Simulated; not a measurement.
# Ho2Au6, PBE: a self-consistent calculation at fixed positions

Program: an electronic-structure code (development build), plane waves with its own PAW datasets. The cell is strained, with displaced atoms. It was generated, and needn't be a real material.

## Input

Lengths are in Å, energies in eV and positions fractional. Keys for the starting density, mixing and convergence are left out.

```yaml
crystal:
  lattice:
    - [6.033602, 0.09574, 0.256247]
    - [0.078459, 5.014773, 0.029028]
    - [0.215086, 0.029732, 4.930602]
  atoms:
    - { symbol: Ho, position: [0.995576, 0.984746, 0.660303] }
    - { symbol: Ho, position: [0.50898, 0.506997, 0.371811] }
    - { symbol: Au, position: [0.245283, 0.015534, 0.132637] }
    - { symbol: Au, position: [0.750849, 0.026537, 0.137993] }
    - { symbol: Au, position: [0.723697, 0.513263, 0.84074] }
    - { symbol: Au, position: [0.270569, 0.507024, 0.850122] }
    - { symbol: Au, position: [0.998565, 0.492833, 0.337184] }
    - { symbol: Au, position: [0.503023, 0.020564, 0.652886] }
kpoints:
  mp_grid: { grid: [3, 4, 4], shift: [0.0, 0.0, 0.5] }
magnetization:
  spin_polarized: false
scf:
  occupations: { method: fermi_dirac }
  lower_state_search: "off"
hamiltonian:
  pseudopotentials: { kind: paw }
  xc: pbe
basis:
  ecutwfc: 420
```

## Result

- Free energy: -101533.4984 eV per cell, -12691.6873 eV per atom (its zero depends on the PAW datasets)
- Energy extrapolated to zero smearing: -101532.7777 eV per cell
- Valence electrons: 156
- k-points at the start of the run: 24
- Spin: not polarised

Electrons near each atom are the smooth valence density's integral over a sphere (radii in Å: Ho 1.40, Au 1.40). The spheres may overlap, only waves up to 11 Å⁻¹ are summed, and the values aren't ionic charges.

| Atom | Electrons |
|---|---|
| Ho 1 | 19.11 |
| Ho 2 | 19.20 |
| Au 3 | 17.93 |
| Au 4 | 17.96 |
| Au 5 | 17.99 |
| Au 6 | 17.99 |
| Au 7 | 17.90 |
| Au 8 | 17.99 |

Long-wave Fourier components of the smooth valence density, as its integral over the cell times exp(-iG·r), in electrons:

| h k l | d, Å | Re | Im |
|---|---|---|---|
| 1 0 0 | 6.015 | -4.28 | 1.95 |
| 0 1 0 | 5.013 | -0.41 | -2.45 |
| 0 0 1 | 4.917 | -0.10 | 3.93 |
| 1 0 1 | 3.977 | 1.34 | -4.92 |
| 1 1 0 | 3.910 | 8.43 | 1.35 |
| 1 -1 0 | 3.794 | 7.59 | -1.99 |
| 1 0 -1 | 3.656 | 1.15 | 0.39 |
| 0 1 1 | 3.527 | 0.33 | 2.55 |
| 0 1 -1 | 3.493 | 8.07 | -5.10 |
| 1 1 1 | 3.159 | -5.07 | 3.24 |
| 1 -1 1 | 3.074 | 0.54 | 7.38 |
| 2 0 0 | 3.007 | 4.75 | -2.39 |
| 1 1 -1 | 2.970 | 2.38 | -4.14 |
| 1 -1 -1 | 2.938 | -4.28 | -4.06 |

This state isn't known to be the ground state.
